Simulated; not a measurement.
# Cu2Ti4S8, r2SCAN: a self-consistent calculation at fixed positions

Program: an electronic-structure code (development build), plane waves with its own PAW datasets. The cell is a slab in vacuum. It was generated, and needn't be a real material.

## Input

Lengths are in Å, energies in eV and positions fractional. Keys for the starting density, mixing and convergence are left out.

```yaml
crystal:
  lattice:
    - [6.957525, 0.0, 0.0]
    - [3.47289, -6.12242, 0.0]
    - [0.0, 0.0, 21.34366167]
  atoms:
    - { symbol: Cu, position: [0.303213, 0.295179, 0.50140618] }
    - { symbol: Cu, position: [0.964136, 0.949408, 0.43976349] }
    - { symbol: Ti, position: [0.816542, 0.776285, 0.60175531] }
    - { symbol: Ti, position: [0.299241, 0.796655, 0.60118416] }
    - { symbol: Ti, position: [0.792436, 0.293272, 0.60128682] }
    - { symbol: Ti, position: [0.622167, 0.634454, 0.46980366] }
    - { symbol: S, position: [0.457089, 0.474176, 0.53597505] }
    - { symbol: S, position: [0.317005, 0.784246, 0.39824469] }
    - { symbol: S, position: [0.469514, 0.943076, 0.53971932] }
    - { symbol: S, position: [0.953649, 0.962991, 0.53865221] }
    - { symbol: S, position: [0.934902, 0.473905, 0.53423992] }
    - { symbol: S, position: [0.804127, 0.768602, 0.40704904] }
    - { symbol: S, position: [0.294065, 0.303686, 0.4000261] }
    - { symbol: S, position: [0.794598, 0.303041, 0.40268446] }
kpoints:
  mp_grid: { grid: [3, 3, 1], shift: [0.0, 0.0, 0.0] }
magnetization:
  spin_polarized: false
scf:
  occupations: { method: gaussian, width: 0.013 }
  lower_state_search: "off"
hamiltonian:
  pseudopotentials: { kind: paw }
  xc: r2scan
efield:
  axis: 3
  dipole_correction: true
basis:
  ecutwfc: 500
```

## Result

- Free energy: -30528.4028 eV per cell, -2180.6002 eV per atom (its zero depends on the PAW datasets)
- Energy extrapolated to zero smearing: -30528.4014 eV per cell
- Valence electrons: 134
- k-points at the start of the run: 5
- Spin: not polarised

Electrons near each atom are the smooth valence density's integral over a sphere (radii in Å: Cu 1.40, Ti 1.40, S 1.32). The spheres may overlap, only waves up to 11 Å⁻¹ are summed, and the values aren't ionic charges.

| Atom | Electrons |
|---|---|
| Cu 1 | 18.94 |
| Cu 2 | 18.96 |
| Ti 3 | 10.75 |
| Ti 4 | 10.76 |
| Ti 5 | 10.68 |
| Ti 6 | 11.15 |
| S 7 | 5.56 |
| S 8 | 5.13 |
| S 9 | 5.52 |
| S 10 | 5.59 |
| S 11 | 5.53 |
| S 12 | 5.22 |
| S 13 | 4.99 |
| S 14 | 5.09 |

Long-wave Fourier components of the smooth valence density, as its integral over the cell times exp(-iG·r), in electrons:

| h k l | d, Å | Re | Im |
|---|---|---|---|
| 0 0 1 | 21.344 | -119 | 3.72 |
| 0 0 2 | 10.672 | 80.0 | -4.75 |
| 0 0 3 | 7.115 | -34.2 | 2.12 |
| 0 1 0 | 6.122 | 4.87 | 8.13 |
| 1 0 0 | 6.052 | 7.00 | 5.28 |
| 1 1 0 | 6.047 | 8.97 | 2.05 |
| 0 1 1 | 5.885 | -6.33 | -8.08 |
| 0 1 -1 | 5.885 | -1.11 | -2.69 |
| 1 0 1 | 5.822 | -8.49 | -5.58 |
| 1 0 -1 | 5.822 | -2.16 | -0.43 |
| 1 1 1 | 5.818 | -1.92 | -3.13 |
| 1 1 -1 | 5.818 | -10.3 | -2.75 |
| 0 0 4 | 5.336 | -2.30 | 3.24 |
| 0 1 2 | 5.311 | 3.52 | 3.75 |

This state isn't known to be the ground state.
